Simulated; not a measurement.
# Sc2F6, r2SCAN: a self-consistent calculation at fixed positions

Program: an electronic-structure code (development build), plane waves with its own PAW datasets. The cell matches entry 1529440 of the Crystallography Open Database, at 0.980 times its volume per atom.

## Input

Lengths are in Å, energies in eV and positions fractional. Keys for the starting density, mixing and convergence are left out.

```yaml
crystal:
  lattice:
    - [2.505576, 4.339776, 0.0]
    - [-2.505576, 4.339776, 0.0]
    - [0.0, -2.893184, 4.721693]
  atoms:
    - { symbol: Sc, position: [0.0, 0.0, 0.0] }
    - { symbol: Sc, position: [0.5, 0.5, 0.5] }
    - { symbol: F, position: [0.8809, 0.25, 0.75] }
    - { symbol: F, position: [0.6191, 0.8809, 0.75] }
    - { symbol: F, position: [0.25, 0.6191, 0.75] }
    - { symbol: F, position: [0.1191, 0.75, 0.25] }
    - { symbol: F, position: [0.3809, 0.1191, 0.25] }
    - { symbol: F, position: [0.75, 0.3809, 0.25] }
kpoints:
  mp_grid: { grid: [4, 4, 4], shift: [0.0, 0.0, 0.5] }
magnetization:
  spin_polarized: false
scf:
  occupations: { method: fermi_dirac }
  lower_state_search: "off"
hamiltonian:
  pseudopotentials: { kind: paw }
  xc: r2scan
basis:
  ecutwfc: 500
```

## Result

- Free energy: -9156.1553 eV per cell, -1144.5194 eV per atom (its zero depends on the PAW datasets)
- Energy extrapolated to zero smearing: -9156.1553 eV per cell
- Valence electrons: 64
- k-points at the start of the run: 10
- Spin: not polarised

Electrons near each atom are the smooth valence density's integral over a sphere (radii in Å: Sc 1.40, F 0.96). The spheres may overlap, only waves up to 11 Å⁻¹ are summed, and the values aren't ionic charges.

| Atom | Electrons |
|---|---|
| Sc 1 | 10.35 |
| Sc 2 | 10.35 |
| F 3 | 6.80 |
| F 4 | 6.80 |
| F 5 | 6.80 |
| F 6 | 6.80 |
| F 7 | 6.80 |
| F 8 | 6.80 |

Long-wave Fourier components of the smooth valence density, as its integral over the cell times exp(-iG·r), in electrons:

| h k l | d, Å | Re | Im |
|---|---|---|---|
| 0 1 -1 | 3.700 | 18.7 | 0.00 |
| 1 0 -1 | 3.700 | 18.7 | 0.00 |
| 1 1 0 | 3.700 | 18.7 | 0.00 |
| 0 1 1 | 2.744 | 7.74 | 0.00 |
| 1 0 1 | 2.744 | 7.74 | 0.00 |
| 1 1 -2 | 2.744 | 7.74 | 0.00 |
| 1 -1 0 | 2.506 | -3.48 | 0.00 |
| 1 2 -1 | 2.506 | -3.48 | 0.00 |
| 2 1 -1 | 2.506 | -3.48 | 0.00 |
| 0 0 2 | 2.361 | -18.3 | 0.00 |
| 1 2 -2 | 2.213 | 22.0 | 0.00 |
| 1 -1 1 | 2.213 | -22.0 | 0.00 |
| 1 -1 -1 | 2.213 | 22.0 | 0.00 |
| 2 1 -2 | 2.213 | -22.0 | 0.00 |

This state isn't known to be the ground state.
